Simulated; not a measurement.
# Nb2Cu4S8K2, a composed functional: a self-consistent calculation at fixed positions

Program: an electronic-structure code (development build), plane waves with its own PAW datasets. The cell is a known structure type with other elements put in, then strained and with its atoms displaced. It was generated, and needn't be a real material.

## Input

Lengths are in Å, energies in eV and positions fractional. Keys for the starting density, mixing and convergence are left out.

```yaml
crystal:
  lattice:
    - [-7.461268, 0.072814, -0.061775]
    - [0.04576, -0.028606, 5.523765]
    - [-0.066606, 8.89336, 2.714423]
  atoms:
    - { symbol: Nb, position: [0.744189, 0.396683, 0.212488] }
    - { symbol: Nb, position: [0.239005, 0.618347, 0.78033] }
    - { symbol: Cu, position: [0.011125, 0.479926, 0.008187] }
    - { symbol: Cu, position: [0.50129, 0.474152, 0.001561] }
    - { symbol: S, position: [0.74605, 0.75512, 0.007962] }
    - { symbol: S, position: [0.267047, 0.759753, 0.992572] }
    - { symbol: K, position: [0.756574, 0.907904, 0.643749] }
    - { symbol: K, position: [0.250168, 0.570132, 0.355156] }
    - { symbol: S, position: [0.754752, 0.544421, 0.423025] }
    - { symbol: S, position: [0.25203, 0.946669, 0.574094] }
    - { symbol: Cu, position: [0.744773, 0.905129, 0.203016] }
    - { symbol: Cu, position: [0.245534, 0.101152, 0.785766] }
    - { symbol: S, position: [0.012331, 0.142761, 0.233408] }
    - { symbol: S, position: [0.993238, 0.347681, 0.784131] }
    - { symbol: S, position: [0.488405, 0.14321, 0.213245] }
    - { symbol: S, position: [0.507151, 0.372007, 0.779536] }
kpoints:
  mp_grid: { grid: [3, 4, 2], shift: [0.5, 0.0, 0.0] }
magnetization:
  spin_polarized: false
scf:
  occupations: { method: cold, width: 0.0347 }
  lower_state_search: "off"
hamiltonian:
  pseudopotentials: { kind: paw }
  xc: { exchange: { pbe: 0.84, rpbe: 0.16 }, correlation: pbesol }
basis:
  ecutwfc: 420
```

## Result

- Free energy: -45986.4863 eV per cell, -2874.1554 eV per atom (its zero depends on the PAW datasets)
- Energy extrapolated to zero smearing: -45986.4863 eV per cell
- Valence electrons: 168
- k-points at the start of the run: 14
- Spin: not polarised

Electrons near each atom are the smooth valence density's integral over a sphere (radii in Å: Nb 1.40, Cu 1.40, S 1.32, K 1.40). The spheres may overlap, only waves up to 11 Å⁻¹ are summed, and the values aren't ionic charges.

| Atom | Electrons |
|---|---|
| Nb 1 | 11.62 |
| Nb 2 | 11.69 |
| Cu 3 | 18.69 |
| Cu 4 | 18.88 |
| S 5 | 5.52 |
| S 6 | 5.49 |
| K 7 | 7.80 |
| K 8 | 7.80 |
| S 9 | 5.34 |
| S 10 | 5.44 |
| Cu 11 | 18.80 |
| Cu 12 | 18.77 |
| S 13 | 5.33 |
| S 14 | 5.40 |
| S 15 | 5.43 |
| S 16 | 5.35 |

Long-wave Fourier components of the smooth valence density, as its integral over the cell times exp(-iG·r), in electrons:

| h k l | d, Å | Re | Im |
|---|---|---|---|
| 0 0 1 | 8.906 | 46.1 | -0.86 |
| 1 0 0 | 7.459 | -0.04 | -1.39 |
| 1 0 1 | 5.775 | 45.1 | 1.91 |
| 1 0 -1 | 5.664 | -47.7 | -0.80 |
| 0 1 0 | 5.291 | -21.9 | -0.27 |
| 0 1 1 | 5.260 | -24.1 | -1.02 |
| 0 0 2 | 4.453 | -18.0 | -4.26 |
| 1 -1 0 | 4.360 | 8.43 | 3.58 |
| 1 -1 -1 | 4.319 | -10.7 | -2.81 |
| 1 1 1 | 4.279 | 9.70 | 0.32 |
| 1 1 0 | 4.272 | -8.04 | 3.38 |
| 0 1 -1 | 4.065 | -33.7 | -8.38 |
| 0 1 2 | 4.023 | -36.2 | -4.79 |
| 1 0 2 | 3.857 | 27.8 | 1.12 |

This state isn't known to be the ground state.
